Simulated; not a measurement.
# LiF, PBE: a self-consistent calculation at fixed positions

Program: an electronic-structure code (development build), plane waves with its own PAW datasets. The cell is a known structure type with other elements put in, at an estimated volume. It was generated, and needn't be a real material.

## Input

Lengths are in Å, energies in eV and positions fractional. Keys for the starting density, mixing and convergence are left out.

```yaml
crystal:
  lattice:
    - [0.0, 2.239202, 2.239202]
    - [2.239202, 0.0, 2.239202]
    - [2.239202, 2.239202, 0.0]
  atoms:
    - { symbol: Li, position: [0.0, 0.0, 0.0] }
    - { symbol: F, position: [0.5, 0.5, 0.5] }
kpoints:
  mp_grid: { grid: [7, 7, 7], shift: [0.0, 0.0, 0.0] }
magnetization:
  spin_polarized: false
scf:
  occupations: { method: fermi_dirac }
  lower_state_search: "off"
hamiltonian:
  pseudopotentials: { kind: paw }
  xc: pbe
basis:
  ecutwfc: 420
```

## Result

- Free energy: -1015.9314 eV per cell, -507.9657 eV per atom (its zero depends on the PAW datasets)
- Energy extrapolated to zero smearing: -1015.9314 eV per cell
- Valence electrons: 10
- k-points at the start of the run: 20
- Spin: not polarised

Electrons near each atom are the smooth valence density's integral over a sphere (radii in Å: Li 1.40, F 0.96). The spheres may overlap, only waves up to 11 Å⁻¹ are summed, and the values aren't ionic charges.

| Atom | Electrons |
|---|---|
| Li 1 | 2.68 |
| F 2 | 6.69 |

Long-wave Fourier components of the smooth valence density, as its integral over the cell times exp(-iG·r), in electrons:

| h k l | d, Å | Re | Im |
|---|---|---|---|
| 0 0 1 | 2.586 | -3.34 | 0.00 |
| 0 1 0 | 2.586 | -3.34 | 0.00 |
| 1 0 0 | 2.586 | -3.34 | 0.00 |
| 1 1 1 | 2.586 | -3.34 | 0.00 |
| 0 1 1 | 2.239 | 6.07 | 0.00 |
| 1 0 1 | 2.239 | 6.07 | 0.00 |
| 1 1 0 | 2.239 | 6.07 | 0.00 |
| 0 1 -1 | 1.583 | 4.16 | 0.00 |
| 1 0 -1 | 1.583 | 4.16 | 0.00 |
| 1 1 2 | 1.583 | 4.16 | 0.00 |
| 1 -1 0 | 1.583 | 4.16 | 0.00 |
| 1 2 1 | 1.583 | 4.16 | 0.00 |
| 2 1 1 | 1.583 | 4.16 | 0.00 |
| 0 1 2 | 1.350 | -1.03 | 0.00 |

This state isn't known to be the ground state.
